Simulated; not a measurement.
# Cu2FeSnS4, r2SCAN +U: a self-consistent calculation at fixed positions

Program: an electronic-structure code (development build), plane waves with its own PAW datasets. The cell is strained, with displaced atoms. It was generated, and needn't be a real material.

## Input

Lengths are in Å, energies in eV and positions fractional. Keys for the starting density, mixing and convergence are left out.

```yaml
crystal:
  lattice:
    - [0.015999, 5.403645, -0.006734]
    - [5.404571, 0.015999, -0.009778]
    - [2.719907, 2.716449, -5.343035]
  atoms:
    - { symbol: Cu, position: [0.760216, 0.25003, 0.503389] }
    - { symbol: Cu, position: [0.265562, 0.738624, 0.49815] }
    - { symbol: Fe, position: [0.00926, 0.017842, 0.008183] }
    - { symbol: Sn, position: [0.508327, 0.490747, 0.007508] }
    - { symbol: S, position: [0.641356, 0.622909, 0.260505] }
    - { symbol: S, position: [0.379107, 0.882448, 0.739831] }
    - { symbol: S, position: [0.112382, 0.131673, 0.257443] }
    - { symbol: S, position: [0.88003, 0.372842, 0.742946] }
kpoints:
  mp_grid: { grid: [4, 4, 4], shift: [0.0, 0.0, 0.5] }
magnetization:
  spin_polarized: true
scf:
  occupations: { method: gaussian, width: 0.0828 }
hamiltonian:
  pseudopotentials: { kind: paw }
  xc: r2scan
  hubbard:
    projectors: all-electron-ortho-atomic
    sites:
      - { species: Cu, l: d, u_eff: 2.44 }
      - { species: Fe, l: d, u_eff: 3.59 }
basis:
  ecutwfc: 500
```

## Result

- Free energy: -27412.3867 eV per cell, -3426.5483 eV per atom (its zero depends on the PAW datasets)
- Energy extrapolated to zero smearing: -27412.3867 eV per cell
- Valence electrons: 92
- k-points at the start of the run: 32
- Spin: collinear
- Total spin moment of the cell: about 4.0 μB

Electrons near each atom are the smooth valence density's integral over a sphere (radii in Å: Cu 1.40, Fe 1.40, Sn 1.40, S 1.32). The spheres may overlap, only waves up to 11 Å⁻¹ are summed, and the values aren't ionic charges. The spin moments are the program's own, from other spheres that don't overlap.

| Atom | Electrons | Spin moment, μB |
|---|---|---|
| Cu 1 | 18.91 | 0.03 |
| Cu 2 | 18.70 | 0.03 |
| Fe 3 | 15.43 | 3.38 |
| Sn 4 | 12.47 | 0.00 |
| S 5 | 5.53 | 0.03 |
| S 6 | 5.48 | 0.03 |
| S 7 | 5.61 | 0.03 |
| S 8 | 5.58 | 0.03 |

Long-wave Fourier components of the smooth valence density, as the integral over the cell of the density times exp(-iG·r), in electrons:

| h k l | d, Å | Re | Im |
|---|---|---|---|
| 0 0 1 | 5.335 | -10.3 | -1.06 |
| 0 1 1 | 4.828 | 4.45 | -2.03 |
| 1 0 1 | 4.825 | 3.48 | -1.01 |
| 1 0 0 | 4.816 | 2.84 | 0.35 |
| 0 1 0 | 4.814 | 1.58 | -2.53 |
| 1 1 1 | 3.833 | -10.0 | -0.91 |
| 1 -1 0 | 3.810 | -9.66 | 3.46 |
| 1 1 2 | 3.119 | 49.5 | 5.77 |
| 1 1 0 | 3.106 | 48.9 | -14.5 |
| 1 -1 -1 | 3.102 | 49.2 | 8.54 |
| 1 -1 1 | 3.099 | 49.0 | -16.0 |
| 0 1 2 | 2.976 | 0.99 | -2.10 |
| 1 0 2 | 2.974 | 3.07 | -0.95 |
| 1 0 -1 | 2.967 | 3.97 | 0.21 |

This state isn't known to be the ground state.
